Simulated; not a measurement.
# MgRb2O2H4, r2SCAN: a self-consistent calculation at fixed positions

Program: an electronic-structure code (development build), plane waves with its own PAW datasets. The cell is a known structure type with other elements put in, at an estimated volume. It was generated, and needn't be a real material.

## Input

Lengths are in Å, energies in eV and positions fractional. Keys for the starting density, mixing and convergence are left out.

```yaml
crystal:
  lattice:
    - [4.09484, 4.738244, 0.0]
    - [4.09484, -4.738244, 0.0]
    - [0.629859, 0.0, -3.994833]
  atoms:
    - { symbol: Mg, position: [0.0, 0.0, 0.0] }
    - { symbol: Rb, position: [0.2441, 0.2441, 0.4297] }
    - { symbol: Rb, position: [0.7559, 0.7559, 0.5703] }
    - { symbol: O, position: [0.2363, 0.7637, 0.0] }
    - { symbol: O, position: [0.7637, 0.2363, 0.0] }
    - { symbol: H, position: [0.390414, 0.770499, 0.852232] }
    - { symbol: H, position: [0.229501, 0.609586, 0.147768] }
    - { symbol: H, position: [0.609586, 0.229501, 0.147768] }
    - { symbol: H, position: [0.770499, 0.390414, 0.852232] }
kpoints:
  mp_grid: { grid: [3, 3, 5], shift: [0.0, 0.0, 0.0] }
magnetization:
  spin_polarized: false
scf:
  occupations: { method: fermi_dirac }
  lower_state_search: "off"
hamiltonian:
  pseudopotentials: { kind: paw }
  xc: r2scan
basis:
  ecutwfc: 500
```

## Result

- Free energy: -9677.4183 eV per cell, -1075.2687 eV per atom (its zero depends on the PAW datasets)
- Energy extrapolated to zero smearing: -9677.3787 eV per cell
- Valence electrons: 44
- k-points at the start of the run: 16
- Spin: not polarised

Electrons near each atom are the smooth valence density's integral over a sphere (radii in Å: Mg 1.40, Rb 1.40, O 0.95, H 0.66). The spheres may overlap, only waves up to 11 Å⁻¹ are summed, and the values aren't ionic charges.

| Atom | Electrons |
|---|---|
| Mg 1 | 9.13 |
| Rb 2 | 7.56 |
| Rb 3 | 7.56 |
| O 4 | 5.82 |
| O 5 | 5.82 |
| H 6 | 0.83 |
| H 7 | 0.83 |
| H 8 | 0.83 |
| H 9 | 0.83 |

Long-wave Fourier components of the smooth valence density, as its integral over the cell times exp(-iG·r), in electrons:

| h k l | d, Å | Re | Im |
|---|---|---|---|
| 0 1 0 | 6.153 | 9.36 | 0.00 |
| 1 0 0 | 6.153 | 9.36 | 0.00 |
| 1 -1 0 | 4.738 | 8.27 | 0.00 |
| 1 1 0 | 4.045 | 8.74 | 0.00 |
| 0 0 1 | 3.995 | 9.92 | 0.00 |
| 0 1 1 | 3.548 | 3.00 | 0.00 |
| 1 0 1 | 3.548 | 3.00 | 0.00 |
| 0 1 -1 | 3.183 | 11.4 | 0.00 |
| 1 0 -1 | 3.183 | 11.4 | 0.00 |
| 1 1 1 | 3.093 | 25.7 | 0.00 |
| 0 2 0 | 3.076 | -11.1 | 0.00 |
| 2 0 0 | 3.076 | -11.1 | 0.00 |
| 1 -1 1 | 3.054 | -10.3 | 0.00 |
| 1 -1 -1 | 3.054 | -10.3 | 0.00 |

This state isn't known to be the ground state.
